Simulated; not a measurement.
# Cs2BiFeO6, PBE: a self-consistent calculation at fixed positions

Program: an electronic-structure code (development build), plane waves with its own PAW datasets. The cell is a known structure type with other elements put in, at an estimated volume. It was generated, and needn't be a real material.

## Input

Lengths are in Å, energies in eV and positions fractional. Keys for the starting density, mixing and convergence are left out.

```yaml
crystal:
  lattice:
    - [0.0, 4.246348, 4.246348]
    - [4.246348, 0.0, 4.246348]
    - [4.246348, 4.246348, 0.0]
  atoms:
    - { symbol: Cs, position: [0.25, 0.25, 0.25] }
    - { symbol: Cs, position: [0.75, 0.75, 0.75] }
    - { symbol: Bi, position: [0.0, 0.0, 0.0] }
    - { symbol: Fe, position: [0.5, 0.5, 0.5] }
    - { symbol: O, position: [0.758, 0.242, 0.242] }
    - { symbol: O, position: [0.242, 0.758, 0.242] }
    - { symbol: O, position: [0.242, 0.758, 0.758] }
    - { symbol: O, position: [0.758, 0.242, 0.758] }
    - { symbol: O, position: [0.242, 0.242, 0.758] }
    - { symbol: O, position: [0.758, 0.758, 0.242] }
kpoints:
  mp_grid: { grid: [4, 4, 4], shift: [0.0, 0.0, 0.0] }
magnetization:
  spin_polarized: false
scf:
  occupations: { method: cold, width: 0.0153 }
  lower_state_search: "off"
hamiltonian:
  pseudopotentials: { kind: paw }
  xc: pbe
total_charge: 1
basis:
  ecutwfc: 420
```

## Result

- Free energy: -31620.8246 eV per cell, -3162.0825 eV per atom (its zero depends on the PAW datasets)
- Energy extrapolated to zero smearing: -31620.8244 eV per cell
- Valence electrons: 84
- k-points at the start of the run: 8
- Spin: not polarised

Electrons near each atom are the smooth valence density's integral over a sphere (radii in Å: Cs 1.40, Bi 1.40, Fe 1.40, O 0.95). The spheres may overlap, only waves up to 11 Å⁻¹ are summed, and the values aren't ionic charges.

| Atom | Electrons |
|---|---|
| Cs 1 | 6.70 |
| Cs 2 | 6.70 |
| Bi 3 | 13.26 |
| Fe 4 | 14.97 |
| O 5 | 5.49 |
| O 6 | 5.49 |
| O 7 | 5.49 |
| O 8 | 5.49 |
| O 9 | 5.49 |
| O 10 | 5.49 |

Long-wave Fourier components of the smooth valence density, as its integral over the cell times exp(-iG·r), in electrons:

| h k l | d, Å | Re | Im |
|---|---|---|---|
| 0 0 1 | 4.903 | -0.82 | 0.00 |
| 0 1 0 | 4.903 | -0.82 | 0.00 |
| 1 0 0 | 4.903 | -0.82 | 0.00 |
| 1 1 1 | 4.903 | -0.82 | 0.00 |
| 0 1 1 | 4.246 | 23.5 | 0.00 |
| 1 0 1 | 4.246 | 23.5 | 0.00 |
| 1 1 0 | 4.246 | 23.5 | 0.00 |
| 0 1 -1 | 3.003 | 16.1 | 0.00 |
| 1 0 -1 | 3.003 | 16.1 | 0.00 |
| 1 1 2 | 3.003 | 16.1 | 0.00 |
| 1 2 1 | 3.003 | 16.1 | 0.00 |
| 1 -1 0 | 3.003 | 16.1 | 0.00 |
| 2 1 1 | 3.003 | 16.1 | 0.00 |
| 0 1 2 | 2.561 | -4.06 | 0.00 |

This state isn't known to be the ground state.
